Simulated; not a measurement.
# O6Cu4Sr2, PBE +U: a self-consistent calculation at fixed positions

Program: an electronic-structure code (development build), plane waves with its own PAW datasets. The cell matches entry 4124613 of the Crystallography Open Database, at 1.017 times its volume per atom.

## Input

Lengths are in Å, energies in eV and positions fractional. Keys for the starting density, mixing and convergence are left out.

```yaml
crystal:
  lattice:
    - [3.95391861, 0.0, 0.0]
    - [1.97695931, -5.8147134, -3.51269457]
    - [1.97695931, 5.8147134, -3.51269457]
  atoms:
    - { symbol: O, position: [0.0, 0.5, 0.5] }
    - { symbol: O, position: [0.5, 0.0, 0.0] }
    - { symbol: Cu, position: [0.0, 0.6658, 0.3342] }
    - { symbol: Cu, position: [0.5, 0.1658, 0.8342] }
    - { symbol: Cu, position: [0.0, 0.3342, 0.6658] }
    - { symbol: Cu, position: [0.5, 0.8342, 0.1658] }
    - { symbol: O, position: [0.0, 0.8301, 0.1699] }
    - { symbol: O, position: [0.5, 0.3301, 0.6699] }
    - { symbol: O, position: [0.0, 0.1699, 0.8301] }
    - { symbol: O, position: [0.5, 0.6699, 0.3301] }
    - { symbol: Sr, position: [0.25, 0.75, 0.75] }
    - { symbol: Sr, position: [0.75, 0.25, 0.25] }
kpoints:
  mp_grid: { grid: [5, 3, 3], shift: [0.0, 0.5, 0.5] }
magnetization:
  spin_polarized: true
scf:
  occupations: { method: gaussian, width: 0.1208 }
hamiltonian:
  pseudopotentials: { kind: paw }
  xc: pbe
  hubbard:
    projectors: all-electron-ortho-atomic
    sites: [{ species: Cu, l: d, u_eff: 1.52 }]
basis:
  ecutwfc: 420
```

## Result

- Free energy: -36993.2902 eV per cell, -3082.7742 eV per atom (its zero depends on the PAW datasets)
- Energy extrapolated to zero smearing: -36993.2721 eV per cell
- Valence electrons: 132
- k-points at the start of the run: 16
- Spin: collinear
- Total spin moment of the cell: about -0.8 μB

Electrons near each atom are the smooth valence density's integral over a sphere (radii in Å: O 0.95, Cu 1.40, Sr 1.40). The spheres may overlap, only waves up to 11 Å⁻¹ are summed, and the values aren't ionic charges. The spin moments are the program's own, from other spheres that don't overlap.

| Atom | Electrons | Spin moment, μB |
|---|---|---|
| O 1 | 5.66 | -0.02 |
| O 2 | 5.66 | -0.02 |
| Cu 3 | 19.13 | -0.12 |
| Cu 4 | 19.13 | -0.12 |
| Cu 5 | 19.13 | -0.12 |
| Cu 6 | 19.13 | -0.12 |
| O 7 | 5.64 | -0.04 |
| O 8 | 5.64 | -0.04 |
| O 9 | 5.64 | -0.04 |
| O 10 | 5.64 | -0.04 |
| Sr 11 | 8.13 | 0.00 |
| Sr 12 | 8.13 | 0.00 |

Long-wave Fourier components of the smooth valence density, as its integral over the cell times exp(-iG·r), in electrons:

| h k l | d, Å | Re | Im |
|---|---|---|---|
| 0 1 -1 | 5.815 | -19.4 | 0.00 |
| 1 1 0 | 3.744 | -20.4 | 0.00 |
| 1 0 1 | 3.744 | -20.4 | 0.00 |
| 0 1 1 | 3.513 | 79.9 | 0.00 |
| 0 2 0 | 3.007 | -38.1 | 0.00 |
| 0 0 2 | 3.007 | -38.1 | 0.00 |
| 0 2 -2 | 2.907 | -19.2 | 0.00 |
| 1 2 -1 | 2.768 | 38.6 | 0.00 |
| 1 -1 2 | 2.768 | 38.6 | 0.00 |
| 1 -1 0 | 2.562 | -34.9 | 0.00 |
| 1 0 -1 | 2.562 | -34.9 | 0.00 |
| 1 1 2 | 2.562 | -34.9 | 0.00 |
| 1 2 1 | 2.562 | -34.9 | 0.00 |
| 0 1 -3 | 2.240 | -30.7 | 0.00 |

This state isn't known to be the ground state.
